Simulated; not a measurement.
# CoI2, a composed functional: a self-consistent calculation at fixed positions

Program: an electronic-structure code (development build), plane waves with its own PAW datasets. The cell matches entry 9009100 of the Crystallography Open Database, at 1.029 times its volume per atom.

## Input

Lengths are in Å, energies in eV and positions fractional. Keys for the starting density, mixing and convergence are left out.

```yaml
crystal:
  lattice:
    - [1.999159, 3.462644, 0.0]
    - [-1.999159, 3.462644, 0.0]
    - [0.0, 0.0, 6.714346]
  atoms:
    - { symbol: Co, position: [0.0, 0.0, 0.0] }
    - { symbol: I, position: [0.33333, 0.33334, 0.25] }
    - { symbol: I, position: [0.66667, 0.66666, 0.75] }
kpoints:
  mp_grid: { grid: [5, 5, 3], shift: [0.0, 0.0, 0.0] }
magnetization:
  spin_polarized: false
scf:
  occupations: { method: fermi_dirac }
  lower_state_search: "off"
hamiltonian:
  pseudopotentials: { kind: paw }
  xc: { exchange: b88, correlation: pbe }
basis:
  ecutwfc: 420
```

## Result

- Free energy: -20202.9210 eV per cell, -6734.3070 eV per atom (its zero depends on the PAW datasets)
- Energy extrapolated to zero smearing: -20202.8391 eV per cell
- Valence electrons: 51
- k-points at the start of the run: 12
- Spin: not polarised

Electrons near each atom are the smooth valence density's integral over a sphere (radii in Å: Co 1.39, I 1.40). The spheres may overlap, only waves up to 11 Å⁻¹ are summed, and the values aren't ionic charges.

| Atom | Electrons |
|---|---|
| Co 1 | 16.09 |
| I 2 | 15.02 |
| I 3 | 15.02 |

Long-wave Fourier components of the smooth valence density, as its integral over the cell times exp(-iG·r), in electrons:

| h k l | d, Å | Re | Im |
|---|---|---|---|
| 0 0 1 | 6.714 | 15.8 | 0.00 |
| 0 1 0 | 3.463 | 2.11 | 0.00 |
| 1 0 0 | 3.463 | 2.11 | 0.00 |
| 1 1 0 | 3.463 | 2.11 | 0.00 |
| 0 0 2 | 3.357 | -8.84 | 0.00 |
| 0 1 1 | 3.078 | -5.16 | 0.00 |
| 0 1 -1 | 3.078 | 30.5 | 0.00 |
| 1 0 1 | 3.078 | -5.16 | 0.00 |
| 1 0 -1 | 3.078 | 30.5 | 0.00 |
| 1 1 1 | 3.078 | 30.5 | 0.00 |
| 1 1 -1 | 3.078 | -5.16 | 0.00 |
| 1 1 2 | 2.410 | 19.1 | 0.00 |
| 1 1 -2 | 2.410 | 19.2 | 0.00 |
| 0 1 2 | 2.410 | 19.2 | 0.00 |

This state isn't known to be the ground state.
